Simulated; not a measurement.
# Bi4C4S4, r2SCAN: a self-consistent calculation at fixed positions

Program: an electronic-structure code (development build), plane waves with its own PAW datasets. The cell is a known structure type with other elements put in, at an estimated volume. It was generated, and needn't be a real material.

## Input

Lengths are in Å, energies in eV and positions fractional. Keys for the starting density, mixing and convergence are left out.

```yaml
crystal:
  lattice:
    - [7.090415, 0.0, 0.0]
    - [0.0, 9.088623, 0.0]
    - [0.0, 0.0, 3.683333]
  atoms:
    - { symbol: Bi, position: [0.14, 0.138, 0.25] }
    - { symbol: Bi, position: [0.86, 0.862, 0.75] }
    - { symbol: Bi, position: [0.64, 0.362, 0.25] }
    - { symbol: Bi, position: [0.36, 0.638, 0.75] }
    - { symbol: C, position: [0.5, 0.79, 0.25] }
    - { symbol: C, position: [0.5, 0.21, 0.75] }
    - { symbol: C, position: [0.0, 0.71, 0.25] }
    - { symbol: C, position: [0.0, 0.29, 0.75] }
    - { symbol: S, position: [0.77, 0.04, 0.25] }
    - { symbol: S, position: [0.23, 0.96, 0.75] }
    - { symbol: S, position: [0.27, 0.46, 0.25] }
    - { symbol: S, position: [0.73, 0.54, 0.75] }
kpoints:
  mp_grid: { grid: [3, 2, 5], shift: [0.5, 0.5, 0.5] }
magnetization:
  spin_polarized: false
scf:
  occupations: { method: fermi_dirac }
  lower_state_search: "off"
hamiltonian:
  pseudopotentials: { kind: paw }
  xc: r2scan
basis:
  ecutwfc: 500
```

## Result

- Free energy: -54250.3401 eV per cell, -4520.8617 eV per atom (its zero depends on the PAW datasets)
- Energy extrapolated to zero smearing: -54250.1899 eV per cell
- Valence electrons: 100
- k-points at the start of the run: 6
- Spin: not polarised

Electrons near each atom are the smooth valence density's integral over a sphere (radii in Å: Bi 1.40, C 1.06, S 1.32). The spheres may overlap, only waves up to 11 Å⁻¹ are summed, and the values aren't ionic charges.

| Atom | Electrons |
|---|---|
| Bi 1 | 12.81 |
| Bi 2 | 12.81 |
| Bi 3 | 12.81 |
| Bi 4 | 12.81 |
| C 5 | 3.16 |
| C 6 | 3.16 |
| C 7 | 3.16 |
| C 8 | 3.16 |
| S 9 | 5.35 |
| S 10 | 5.35 |
| S 11 | 5.35 |
| S 12 | 5.35 |

Long-wave Fourier components of the smooth valence density, as its integral over the cell times exp(-iG·r), in electrons:

| h k l | d, Å | Re | Im |
|---|---|---|---|
| 1 1 0 | 5.590 | 18.6 | 0.00 |
| 1 -1 0 | 5.590 | 18.6 | 0.00 |
| 0 2 0 | 4.544 | -3.50 | 0.00 |
| 1 2 0 | 3.826 | -22.7 | 0.00 |
| 1 -2 0 | 3.826 | 22.7 | 0.00 |
| 2 0 0 | 3.545 | -8.93 | 0.00 |
| 0 1 1 | 3.414 | -20.3 | 0.00 |
| 0 1 -1 | 3.414 | 20.3 | 0.00 |
| 2 1 0 | 3.303 | -25.1 | 0.00 |
| 2 -1 0 | 3.303 | 25.1 | 0.00 |
| 1 1 1 | 3.076 | -5.45 | 0.00 |
| 1 1 -1 | 3.076 | 5.45 | 0.00 |
| 1 -1 1 | 3.076 | -5.45 | 0.00 |
| 1 -1 -1 | 3.076 | 5.45 | 0.00 |

This state isn't known to be the ground state.
